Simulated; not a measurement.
# NiSnF6, PBE +U with spin-orbit coupling: a self-consistent calculation at fixed positions

Program: an electronic-structure code (development build), plane waves with its own PAW datasets. The cell is strained, with displaced atoms. It was generated, and needn't be a real material.

## Input

Lengths are in Å, energies in eV and positions fractional. Keys for the starting density, mixing and convergence are left out.

```yaml
crystal:
  lattice:
    - [2.625959, 4.584427, -0.088884]
    - [-2.620772, 4.581432, -0.046417]
    - [-2.660316, 1.456583, 4.673088]
  atoms:
    - { symbol: Ni, position: [0.476423, 0.03182, 0.451085], spin: 2, spin_axis: [-0.7537, -0.24504, 0.60983] }
    - { symbol: Sn, position: [0.966308, 0.028964, 0.008418] }
    - { symbol: F, position: [0.416695, 0.564979, 0.231973] }
    - { symbol: F, position: [0.017826, 0.215825, 0.223507] }
    - { symbol: F, position: [0.818915, 0.745282, 0.281503] }
    - { symbol: F, position: [0.595049, 0.392177, 0.76938] }
    - { symbol: F, position: [0.967427, 0.812249, 0.752575] }
    - { symbol: F, position: [0.189141, 0.247237, 0.738304] }
kpoints:
  mp_grid: { grid: [4, 5, 4], shift: [0.0, 0.0, 0.5] }
magnetization:
  noncollinear: true
  spin_orbit: true
scf:
  occupations: { method: fermi_dirac }
hamiltonian:
  pseudopotentials: { kind: paw_fr }
  xc: pbe
  hubbard:
    projectors: all-electron-ortho-atomic
    sites: [{ species: Ni, l: d, u_eff: 3.97 }]
basis:
  ecutwfc: 420
```

## Result

- Free energy: -16713.3291 eV per cell, -2089.1661 eV per atom (its zero depends on the PAW datasets)
- Energy extrapolated to zero smearing: -16713.3290 eV per cell
- Valence electrons: 74
- k-points at the start of the run: 80
- Spin: spinor wavefunctions
- Total spin moment of the cell: about (-1.5, -0.5, 1.2) μB

Electrons near each atom are the smooth valence density's integral over a sphere (radii in Å: Ni 1.38, Sn 1.40, F 0.96). The spheres may overlap, only waves up to 11 Å⁻¹ are summed, and the values aren't ionic charges. The spin moments are the program's own, under a smooth weight round each atom that overlaps its neighbours', so an atom can show some of a neighbour's spin and they needn't add up to the total.

| Atom | Electrons | Spin moment (x, y, z), μB |
|---|---|---|
| Ni 1 | 16.43 | -1.31, -0.43, 1.07 |
| Sn 2 | 12.93 | 0.00, 0.00, 0.00 |
| F 3 | 6.65 | -0.03, -0.01, 0.03 |
| F 4 | 6.71 | -0.04, -0.01, 0.03 |
| F 5 | 6.66 | -0.04, -0.01, 0.03 |
| F 6 | 6.82 | -0.01, 0.00, 0.01 |
| F 7 | 6.63 | -0.03, -0.01, 0.02 |
| F 8 | 6.63 | -0.03, -0.01, 0.02 |

Eigenvalues of the Hubbard occupation matrices (spin and orbital together):

- Ni 1 3d: 0.07 0.11 1.00 1.00 1.00 1.00 1.00 1.00 1.00 1.00

Long-wave Fourier components of the smooth valence density, as the integral over the cell of the density times exp(-iG·r), in electrons:

| h k l | d, Å | Re | Im |
|---|---|---|---|
| 0 0 1 | 4.672 | -3.26 | -4.91 |
| 1 1 0 | 4.393 | -2.25 | 2.32 |
| 0 1 1 | 4.328 | 0.84 | -3.53 |
| 1 0 0 | 4.295 | 1.71 | 0.68 |
| 1 0 -1 | 3.870 | 20.0 | -0.63 |
| 0 1 0 | 3.818 | 16.7 | -6.30 |
| 1 1 1 | 3.784 | 19.3 | 2.77 |
| 1 1 -1 | 2.824 | 28.5 | -5.26 |
| 0 1 2 | 2.776 | 21.2 | 4.26 |
| 1 0 1 | 2.740 | 20.4 | 6.21 |
| 2 1 0 | 2.640 | 3.52 | 2.61 |
| 1 2 1 | 2.639 | 9.59 | 0.76 |
| 1 -1 -1 | 2.623 | 4.80 | 4.58 |
| 1 0 -2 | 2.419 | -5.53 | 8.06 |

This state isn't known to be the ground state.
